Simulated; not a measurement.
# Nb4Ir4Ge4, LDA: a self-consistent calculation at fixed positions

Program: an electronic-structure code (development build), plane waves with its own PAW datasets. The cell matches entry 7222612 of the Crystallography Open Database, at 1.038 times its volume per atom.

## Input

Lengths are in Å, energies in eV and positions fractional. Keys for the starting density, mixing and convergence are left out.

```yaml
crystal:
  lattice:
    - [6.5354872, 0.0, 0.0]
    - [0.0, 3.94075258, 0.0]
    - [0.0, 0.0, 7.50374128]
  atoms:
    - { symbol: Nb, position: [0.9746, 0.25, 0.6787] }
    - { symbol: Nb, position: [0.5254, 0.75, 0.1787] }
    - { symbol: Nb, position: [0.4746, 0.25, 0.8213] }
    - { symbol: Nb, position: [0.0254, 0.75, 0.3213] }
    - { symbol: Ir, position: [0.355, 0.25, 0.4382] }
    - { symbol: Ir, position: [0.145, 0.75, 0.9382] }
    - { symbol: Ir, position: [0.855, 0.25, 0.0618] }
    - { symbol: Ir, position: [0.645, 0.75, 0.5618] }
    - { symbol: Ge, position: [0.7389, 0.25, 0.3753] }
    - { symbol: Ge, position: [0.7611, 0.75, 0.8753] }
    - { symbol: Ge, position: [0.2389, 0.25, 0.1247] }
    - { symbol: Ge, position: [0.2611, 0.75, 0.6247] }
kpoints:
  mp_grid: { grid: [3, 5, 3], shift: [0.0, 0.5, 0.5] }
magnetization:
  spin_polarized: false
scf:
  occupations: { method: methfessel_paxton, width: 0.0204 }
  lower_state_search: "off"
hamiltonian:
  pseudopotentials: { kind: paw }
  xc: lda
basis:
  ecutwfc: 420
```

## Result

- Free energy: -81293.1114 eV per cell, -6774.4259 eV per atom (its zero depends on the PAW datasets)
- Energy extrapolated to zero smearing: -81293.1114 eV per cell
- Valence electrons: 176
- k-points at the start of the run: 12
- Spin: not polarised

Electrons near each atom are the smooth valence density's integral over a sphere (radii in Å: Nb 1.40, Ir 1.40, Ge 1.40). The spheres may overlap, only waves up to 11 Å⁻¹ are summed, and the values aren't ionic charges.

| Atom | Electrons |
|---|---|
| Nb 1 | 11.20 |
| Nb 2 | 11.20 |
| Nb 3 | 11.20 |
| Nb 4 | 11.20 |
| Ir 5 | 16.19 |
| Ir 6 | 16.19 |
| Ir 7 | 16.19 |
| Ir 8 | 16.19 |
| Ge 9 | 13.62 |
| Ge 10 | 13.62 |
| Ge 11 | 13.62 |
| Ge 12 | 13.62 |

Long-wave Fourier components of the smooth valence density, as its integral over the cell times exp(-iG·r), in electrons:

| h k l | d, Å | Re | Im |
|---|---|---|---|
| 1 0 1 | 4.928 | 16.6 | 0.00 |
| 1 0 -1 | 4.928 | 16.6 | 0.00 |
| 0 0 2 | 3.752 | 13.5 | 0.00 |
| 0 1 1 | 3.489 | -18.5 | 0.00 |
| 0 1 -1 | 3.489 | 18.5 | 0.00 |
| 2 0 0 | 3.268 | -23.0 | 0.00 |
| 1 0 2 | 3.254 | -12.9 | 0.00 |
| 1 0 -2 | 3.254 | 12.9 | 0.00 |
| 1 1 1 | 3.078 | 0.21 | 0.00 |
| 1 1 -1 | 3.078 | 0.21 | 0.00 |
| 1 -1 1 | 3.078 | -0.21 | 0.00 |
| 1 -1 -1 | 3.078 | -0.21 | 0.00 |
| 2 0 1 | 2.996 | 3.24 | 0.00 |
| 2 0 -1 | 2.996 | -3.24 | 0.00 |

This state isn't known to be the ground state.
